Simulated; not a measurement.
# Pd2Ti6, PBE: a self-consistent calculation at fixed positions

Program: an electronic-structure code (development build), plane waves with its own PAW datasets. The cell is a known structure type with other elements put in, at an estimated volume. It was generated, and needn't be a real material.

## Input

Lengths are in Å, energies in eV and positions fractional. Keys for the starting density, mixing and convergence are left out.

```yaml
crystal:
  lattice:
    - [4.83515133, 0.0, 0.0]
    - [0.0, 4.83515133, 0.0]
    - [0.0, 0.0, 4.83515133]
  atoms:
    - { symbol: Pd, position: [0.0, 0.0, 0.0], spin: 1.0 }
    - { symbol: Pd, position: [0.5, 0.5, 0.5], spin: 1.0 }
    - { symbol: Ti, position: [0.25, 0.0, 0.5], spin: 1.0 }
    - { symbol: Ti, position: [0.5, 0.75, 0.0], spin: 1.0 }
    - { symbol: Ti, position: [0.75, 0.0, 0.5], spin: 1.0 }
    - { symbol: Ti, position: [0.5, 0.25, 0.0], spin: 1.0 }
    - { symbol: Ti, position: [0.0, 0.5, 0.75], spin: 1.0 }
    - { symbol: Ti, position: [0.0, 0.5, 0.25], spin: 1.0 }
kpoints:
  mp_grid: { grid: [4, 4, 4], shift: [0.0, 0.0, 0.0] }
magnetization:
  spin_polarized: true
scf:
  occupations: { method: fermi_dirac, width: 0.0135 }
hamiltonian:
  pseudopotentials: { kind: paw }
  xc: pbe
basis:
  ecutwfc: 420
```

## Result

- Free energy: -28945.2696 eV per cell, -3618.1587 eV per atom (its zero depends on the PAW datasets)
- Energy extrapolated to zero smearing: -28945.2658 eV per cell
- Valence electrons: 108
- k-points at the start of the run: 10
- Spin: collinear
- Total spin moment of the cell: about 1.2 μB

Electrons near each atom are the smooth valence density's integral over a sphere (radii in Å: Pd 1.40, Ti 1.40). The spheres may overlap, only waves up to 11 Å⁻¹ are summed, and the values aren't ionic charges. The spin moments are the program's own, from other spheres that don't overlap.

| Atom | Electrons | Spin moment, μB |
|---|---|---|
| Pd 1 | 17.72 | 0.02 |
| Pd 2 | 17.72 | 0.02 |
| Ti 3 | 11.34 | 0.12 |
| Ti 4 | 11.34 | 0.12 |
| Ti 5 | 11.34 | 0.12 |
| Ti 6 | 11.34 | 0.12 |
| Ti 7 | 11.34 | 0.12 |
| Ti 8 | 11.34 | 0.12 |

Long-wave Fourier components of the smooth valence density, as its integral over the cell times exp(-iG·r), in electrons:

| h k l | d, Å | Re | Im |
|---|---|---|---|
| 0 1 1 | 3.419 | 9.30 | 0.00 |
| 0 1 -1 | 3.419 | 9.30 | 0.00 |
| 1 0 1 | 3.419 | 9.30 | 0.00 |
| 1 0 -1 | 3.419 | 9.30 | 0.00 |
| 1 1 0 | 3.419 | 9.30 | 0.00 |
| 1 -1 0 | 3.419 | 9.30 | 0.00 |
| 0 0 2 | 2.418 | 31.1 | 0.00 |
| 0 2 0 | 2.418 | 31.1 | 0.00 |
| 2 0 0 | 2.418 | 31.1 | 0.00 |
| 0 1 2 | 2.162 | 21.1 | 0.00 |
| 0 1 -2 | 2.162 | 21.1 | 0.00 |
| 0 2 1 | 2.162 | -21.1 | 0.00 |
| 0 2 -1 | 2.162 | -21.1 | 0.00 |
| 1 0 2 | 2.162 | -21.1 | 0.00 |

This state isn't known to be the ground state.
